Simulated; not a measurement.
# Bi4La2, r2SCAN: a self-consistent calculation at fixed positions

Program: an electronic-structure code (development build), plane waves with its own PAW datasets. The cell is a known structure type with other elements put in, at an estimated volume. It was generated, and needn't be a real material.

## Input

Lengths are in Å, energies in eV and positions fractional. Keys for the starting density, mixing and convergence are left out.

```yaml
crystal:
  lattice:
    - [4.549297, 0.0, 0.0]
    - [0.0, 4.549297, 0.0]
    - [0.0, 0.0, 9.4166]
  atoms:
    - { symbol: Bi, position: [0.0, 0.0, 0.0] }
    - { symbol: Bi, position: [0.5, 0.5, 0.0] }
    - { symbol: Bi, position: [0.5, 0.0, 0.63] }
    - { symbol: Bi, position: [0.0, 0.5, 0.37] }
    - { symbol: La, position: [0.5, 0.0, 0.28] }
    - { symbol: La, position: [0.0, 0.5, 0.72] }
kpoints:
  mp_grid: { grid: [4, 4, 2], shift: [0.5, 0.5, 0.5] }
magnetization:
  spin_polarized: false
scf:
  occupations: { method: fermi_dirac }
  lower_state_search: "off"
hamiltonian:
  pseudopotentials: { kind: paw }
  xc: r2scan
basis:
  ecutwfc: 500
```

## Result

- Free energy: -62178.1660 eV per cell, -10363.0277 eV per atom (its zero depends on the PAW datasets)
- Energy extrapolated to zero smearing: -62178.1198 eV per cell
- Valence electrons: 82
- k-points at the start of the run: 3
- Spin: not polarised

Electrons near each atom are the smooth valence density's integral over a sphere (radii in Å: Bi 1.40, La 1.40). The spheres may overlap, only waves up to 11 Å⁻¹ are summed, and the values aren't ionic charges.

| Atom | Electrons |
|---|---|
| Bi 1 | 12.89 |
| Bi 2 | 12.89 |
| Bi 3 | 12.96 |
| Bi 4 | 12.96 |
| La 5 | 8.19 |
| La 6 | 8.19 |

Long-wave Fourier components of the smooth valence density, as the integral over the cell of the density times exp(-iG·r), in electrons:

| h k l | d, Å | Re | Im |
|---|---|---|---|
| 0 0 1 | 9.417 | 5.03 | 0.00 |
| 0 0 2 | 4.708 | 8.15 | 0.00 |
| 0 1 1 | 4.096 | 0.00 | 3.35 |
| 0 1 -1 | 4.096 | 0.00 | -3.35 |
| 1 0 1 | 4.096 | 0.00 | -3.35 |
| 1 0 -1 | 4.096 | 0.00 | 3.35 |
| 0 1 2 | 3.272 | 0.00 | -14.0 |
| 0 1 -2 | 3.272 | 0.00 | 14.0 |
| 1 0 2 | 3.272 | 0.00 | 14.0 |
| 1 0 -2 | 3.272 | 0.00 | -14.0 |
| 1 1 0 | 3.217 | -8.69 | 0.00 |
| 1 -1 0 | 3.217 | -8.69 | 0.00 |
| 0 0 3 | 3.139 | 33.8 | 0.00 |
| 1 1 1 | 3.044 | 28.5 | 0.00 |

This state isn't known to be the ground state.
